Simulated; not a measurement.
# PrO2, r2SCAN +U with spin-orbit coupling: a self-consistent calculation at fixed positions

Program: an electronic-structure code (development build), plane waves with its own PAW datasets. The cell is a known structure type with other elements put in, at an estimated volume. It was generated, and needn't be a real material.

## Input

Lengths are in Å, energies in eV and positions fractional. Keys for the starting density, mixing and convergence are left out.

```yaml
crystal:
  lattice:
    - [0.0, 2.73996675, 2.73996675]
    - [2.73996675, 0.0, 2.73996675]
    - [2.73996675, 2.73996675, 0.0]
  atoms:
    - { symbol: Pr, position: [0.0, 0.0, 0.0] }
    - { symbol: O, position: [0.25, 0.25, 0.25] }
    - { symbol: O, position: [0.75, 0.75, 0.75] }
kpoints:
  mp_grid: { grid: [6, 6, 6], shift: [0.0, 0.0, 0.0] }
magnetization:
  noncollinear: true
  spin_orbit: true
scf:
  occupations: { method: fermi_dirac, width: 0.0142 }
hamiltonian:
  pseudopotentials: { kind: paw_fr }
  xc: r2scan
  hubbard:
    projectors: all-electron-ortho-atomic
    sites: [{ species: Pr, l: f, u: 6.32, j: 0.5 }]
basis:
  ecutwfc: 500
```

## Result

- Free energy: -8071.8676 eV per cell, -2690.6225 eV per atom (its zero depends on the PAW datasets)
- Energy extrapolated to zero smearing: -8071.8666 eV per cell
- Valence electrons: 25
- k-points at the start of the run: 112 (the crystal's symmetry wasn't imposed)
- Spin: spinor wavefunctions, with every site's spin moment under 0.01 μB

Electrons near each atom are the smooth valence density's integral over a sphere (radii in Å: Pr 1.40, O 0.95). The spheres may overlap, only waves up to 11 Å⁻¹ are summed, and the values aren't ionic charges.

| Atom | Electrons |
|---|---|
| Pr 1 | 10.36 |
| O 2 | 5.70 |
| O 3 | 5.70 |

Eigenvalues of the Hubbard occupation matrices (spin and orbital together):

- Pr 1 4f: 0.01 0.01 0.01 0.01 0.01 0.01 0.02 0.02 0.02 0.02 0.08 0.08 0.76 0.76

Long-wave Fourier components of the smooth valence density, as its integral over the cell times exp(-iG·r), in electrons:

| h k l | d, Å | Re | Im |
|---|---|---|---|
| 0 0 1 | 3.164 | 5.93 | 0.00 |
| 0 1 0 | 3.164 | 5.92 | 0.00 |
| 1 0 0 | 3.164 | 5.92 | 0.00 |
| 1 1 1 | 3.164 | 5.93 | 0.00 |
| 0 1 1 | 2.740 | -3.78 | 0.00 |
| 1 0 1 | 2.740 | -3.78 | 0.00 |
| 1 1 0 | 2.740 | -3.80 | 0.00 |
| 1 2 1 | 1.937 | 7.87 | 0.00 |
| 2 1 1 | 1.937 | 7.87 | 0.00 |
| 0 1 -1 | 1.937 | 7.87 | 0.00 |
| 1 0 -1 | 1.937 | 7.87 | 0.00 |
| 1 1 2 | 1.937 | 7.89 | 0.00 |
| 1 -1 0 | 1.937 | 7.84 | 0.00 |
| 0 1 2 | 1.652 | 1.00 | 0.00 |

This state isn't known to be the ground state. An open f shell has many self-consistent states, and a run often ends in a higher one.
